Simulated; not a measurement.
# O6YbHBa2, PBE: a self-consistent calculation at fixed positions

Program: an electronic-structure code (development build), plane waves with its own PAW datasets. The cell is a known structure type with other elements put in, at an estimated volume. It was generated, and needn't be a real material.

## Input

Lengths are in Å, energies in eV and positions fractional. Keys for the starting density, mixing and convergence are left out.

```yaml
crystal:
  lattice:
    - [-0.00130639, 5.78490272, 0.0]
    - [5.78190441, 0.0, 0.0]
    - [-2.88862957, 2.88229339, -4.15947042]
  atoms:
    - { symbol: O, position: [0.2691, 0.7349, 0.4678] }
    - { symbol: O, position: [0.7309, 0.2651, 0.5322] }
    - { symbol: O, position: [0.2248, 0.6892, 0.0004] }
    - { symbol: O, position: [0.7752, 0.3108, 0.9996] }
    - { symbol: Yb, position: [0.0, 0.0, 0.0] }
    - { symbol: H, position: [0.5, 0.5, 0.0] }
    - { symbol: O, position: [0.3123, 0.2481, 0.9902] }
    - { symbol: O, position: [0.6877, 0.7519, 0.0098] }
    - { symbol: Ba, position: [0.7504, 0.7413, 0.4832] }
    - { symbol: Ba, position: [0.2496, 0.2587, 0.5168] }
kpoints:
  mp_grid: { grid: [4, 4, 4], shift: [0.5, 0.0, 0.0] }
magnetization:
  spin_polarized: true
scf:
  occupations: { method: fermi_dirac, width: 0.0424 }
hamiltonian:
  pseudopotentials: { kind: paw }
  xc: pbe
basis:
  ecutwfc: 420
```

## Result

- Free energy: -29112.5823 eV per cell, -2911.2582 eV per atom (its zero depends on the PAW datasets)
- Energy extrapolated to zero smearing: -29112.5586 eV per cell
- Valence electrons: 81
- k-points at the start of the run: 32
- Spin: collinear
- Total spin moment of the cell: about 5.0 μB

Electrons near each atom are the smooth valence density's integral over a sphere (radii in Å: O 0.95, Yb 1.40, H 0.66, Ba 1.40). The spheres may overlap, only waves up to 11 Å⁻¹ are summed, and the values aren't ionic charges. The spin moments are the program's own, from other spheres that don't overlap.

| Atom | Electrons | Spin moment, μB |
|---|---|---|
| O 1 | 5.46 | 0.62 |
| O 2 | 5.46 | 0.62 |
| O 3 | 5.48 | 0.60 |
| O 4 | 5.48 | 0.60 |
| Yb 5 | 22.28 | 0.86 |
| H 6 | 0.32 | -0.03 |
| O 7 | 5.43 | 0.62 |
| O 8 | 5.43 | 0.62 |
| Ba 9 | 7.41 | 0.01 |
| Ba 10 | 7.41 | 0.01 |

Long-wave Fourier components of the smooth valence density, as its integral over the cell times exp(-iG·r), in electrons:

| h k l | d, Å | Re | Im |
|---|---|---|---|
| 1 0 0 | 4.755 | 15.6 | 0.00 |
| 0 1 0 | 4.749 | 13.7 | 0.00 |
| 0 1 -1 | 4.746 | 12.9 | 0.00 |
| 1 0 1 | 4.744 | 17.9 | 0.00 |
| 0 0 1 | 4.160 | 19.4 | 0.00 |
| 1 -1 1 | 4.090 | 18.8 | 0.00 |
| 1 1 0 | 4.089 | 18.5 | 0.00 |
| 1 -1 0 | 2.920 | 13.9 | 0.00 |
| 1 1 -1 | 2.918 | 14.0 | 0.00 |
| 1 1 1 | 2.914 | 13.5 | 0.00 |
| 1 -1 2 | 2.913 | 14.2 | 0.00 |
| 2 0 1 | 2.892 | 16.7 | 0.00 |
| 0 2 -1 | 2.891 | 16.5 | 0.00 |
| 1 0 -1 | 2.503 | 14.0 | 0.00 |

This state isn't known to be the ground state.
